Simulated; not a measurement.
# TlTm3, LDA: a self-consistent calculation at fixed positions

Program: an electronic-structure code (development build), plane waves with its own PAW datasets. The cell is a known structure type with other elements put in, at an estimated volume. It was generated, and needn't be a real material.

## Input

Lengths are in Å, energies in eV and positions fractional. Keys for the starting density, mixing and convergence are left out.

```yaml
crystal:
  lattice:
    - [0.0, 3.9472184, 3.9472184]
    - [3.9472184, 0.0, 3.9472184]
    - [3.9472184, 3.9472184, 0.0]
  symmetry: { detect: false, time_reversal: true }
  atoms:
    - { symbol: Tl, position: [0.0, 0.0, 0.0] }
    - { symbol: Tm, position: [0.25, 0.25, 0.25], spin: 2.0 }
    - { symbol: Tm, position: [0.75, 0.75, 0.75], spin: 2.0 }
    - { symbol: Tm, position: [0.5, 0.5, 0.5], spin: 2.0 }
kpoints:
  mp_grid: { grid: [4, 4, 4], shift: [0.0, 0.0, 0.0] }
magnetization:
  spin_polarized: true
scf:
  occupations: { method: fermi_dirac }
  lower_state_search: "off"
hamiltonian:
  pseudopotentials: { kind: paw }
  xc: lda
basis:
  ecutwfc: 420
```

## Result

- Free energy: -49194.4415 eV per cell, -12298.6104 eV per atom (its zero depends on the PAW datasets)
- Energy extrapolated to zero smearing: -49193.9761 eV per cell
- Valence electrons: 82
- k-points at the start of the run: 36
- Spin: collinear
- Total spin moment of the cell: about 3.6 μB

Electrons near each atom are the smooth valence density's integral over a sphere (radii in Å: Tl 1.40, Tm 1.40). The spheres may overlap, only waves up to 11 Å⁻¹ are summed, and the values aren't ionic charges. The spin moments are the program's own, from other spheres that don't overlap.

| Atom | Electrons | Spin moment, μB |
|---|---|---|
| Tl 1 | 11.31 | 0.01 |
| Tm 2 | 20.80 | 1.22 |
| Tm 3 | 20.80 | 1.22 |
| Tm 4 | 20.86 | 1.17 |

Long-wave Fourier components of the smooth valence density, as its integral over the cell times exp(-iG·r), in electrons:

| h k l | d, Å | Re | Im |
|---|---|---|---|
| 0 1 0 | 4.558 | -9.21 | 0.00 |
| 1 0 0 | 4.558 | -9.21 | 0.00 |
| 0 0 1 | 4.558 | -9.21 | 0.00 |
| 1 1 1 | 4.558 | -9.21 | 0.00 |
| 1 1 0 | 3.947 | -9.08 | 0.00 |
| 0 1 1 | 3.947 | -9.08 | 0.00 |
| 1 0 1 | 3.947 | -9.08 | 0.00 |
| 1 2 1 | 2.791 | 51.6 | 0.00 |
| 1 -1 0 | 2.791 | 51.6 | 0.00 |
| 2 1 1 | 2.791 | 51.6 | 0.00 |
| 0 1 -1 | 2.791 | 51.6 | 0.00 |
| 1 0 -1 | 2.791 | 51.6 | 0.00 |
| 1 1 2 | 2.791 | 51.6 | 0.00 |
| 0 2 1 | 2.380 | -8.57 | 0.00 |

This state isn't known to be the ground state. An open f shell has many self-consistent states, and a run often ends in a higher one.
